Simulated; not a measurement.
# Rb2Al4O8, r2SCAN: a self-consistent calculation at fixed positions

Program: an electronic-structure code (development build), plane waves with its own PAW datasets. The cell is a known structure type with other elements put in, then strained and with its atoms displaced. It was generated, and needn't be a real material.

## Input

Lengths are in Å, energies in eV and positions fractional. Keys for the starting density, mixing and convergence are left out.

```yaml
crystal:
  lattice:
    - [2.5909, 4.594177, 0.073146]
    - [-2.749133, 4.685533, 0.110872]
    - [-0.063527, 0.178908, 8.788165]
  atoms:
    - { symbol: Rb, position: [0.019443, 0.007619, 0.251014] }
    - { symbol: Rb, position: [0.992926, 0.972511, 0.722994] }
    - { symbol: Al, position: [0.319728, 0.345251, 0.059488] }
    - { symbol: Al, position: [0.711442, 0.640971, 0.541972] }
    - { symbol: Al, position: [0.361877, 0.357308, 0.429631] }
    - { symbol: Al, position: [0.699245, 0.610163, 0.93585] }
    - { symbol: O, position: [0.352737, 0.331526, 0.239038] }
    - { symbol: O, position: [0.656026, 0.673796, 0.748656] }
    - { symbol: O, position: [0.325576, 0.651638, 0.997339] }
    - { symbol: O, position: [0.366277, 0.031005, 0.471539] }
    - { symbol: O, position: [0.02816, 0.30974, 0.999508] }
    - { symbol: O, position: [0.648588, 0.333167, 0.50323] }
    - { symbol: O, position: [0.639721, 0.010431, 0.992819] }
    - { symbol: O, position: [0.017037, 0.621448, 0.487104] }
kpoints:
  mp_grid: { grid: [4, 4, 2], shift: [0.5, 0.0, 0.0] }
magnetization:
  spin_polarized: false
scf:
  occupations: { method: gaussian, width: 0.0511 }
  lower_state_search: "off"
hamiltonian:
  pseudopotentials: { kind: paw }
  xc: r2scan
total_charge: -1
basis:
  ecutwfc: 500
```

## Result

- Free energy: -13275.5530 eV per cell, -948.2538 eV per atom (its zero depends on the PAW datasets)
- Energy extrapolated to zero smearing: -13275.5434 eV per cell
- Valence electrons: 79
- k-points at the start of the run: 16
- Spin: not polarised

Electrons near each atom are the smooth valence density's integral over a sphere (radii in Å: Rb 1.40, Al 1.40, O 0.95). The spheres may overlap, only waves up to 11 Å⁻¹ are summed, and the values aren't ionic charges.

| Atom | Electrons |
|---|---|
| Rb 1 | 7.53 |
| Rb 2 | 7.52 |
| Al 3 | 5.05 |
| Al 4 | 3.83 |
| Al 5 | 5.36 |
| Al 6 | 3.74 |
| O 7 | 5.95 |
| O 8 | 5.85 |
| O 9 | 5.76 |
| O 10 | 5.71 |
| O 11 | 5.84 |
| O 12 | 5.88 |
| O 13 | 5.64 |
| O 14 | 5.94 |

Long-wave Fourier components of the smooth valence density, as its integral over the cell times exp(-iG·r), in electrons:

| h k l | d, Å | Re | Im |
|---|---|---|---|
| 0 0 1 | 8.782 | -0.96 | -1.44 |
| 0 1 0 | 4.694 | 2.84 | -2.54 |
| 1 1 0 | 4.635 | 2.11 | 2.82 |
| 1 0 0 | 4.559 | 1.87 | -1.97 |
| 0 0 2 | 4.391 | 13.2 | 0.88 |
| 0 1 1 | 4.196 | -11.4 | -0.26 |
| 1 1 1 | 4.168 | 8.98 | -0.57 |
| 0 1 -1 | 4.086 | 12.1 | 0.75 |
| 1 0 1 | 4.060 | -12.2 | -1.67 |
| 1 1 -1 | 4.033 | -7.79 | -1.53 |
| 1 0 -1 | 4.033 | 11.6 | -2.42 |
| 0 1 2 | 3.259 | -7.36 | -3.08 |
| 1 1 2 | 3.253 | -6.62 | -1.56 |
| 1 0 2 | 3.176 | -4.53 | -2.77 |

This state isn't known to be the ground state.
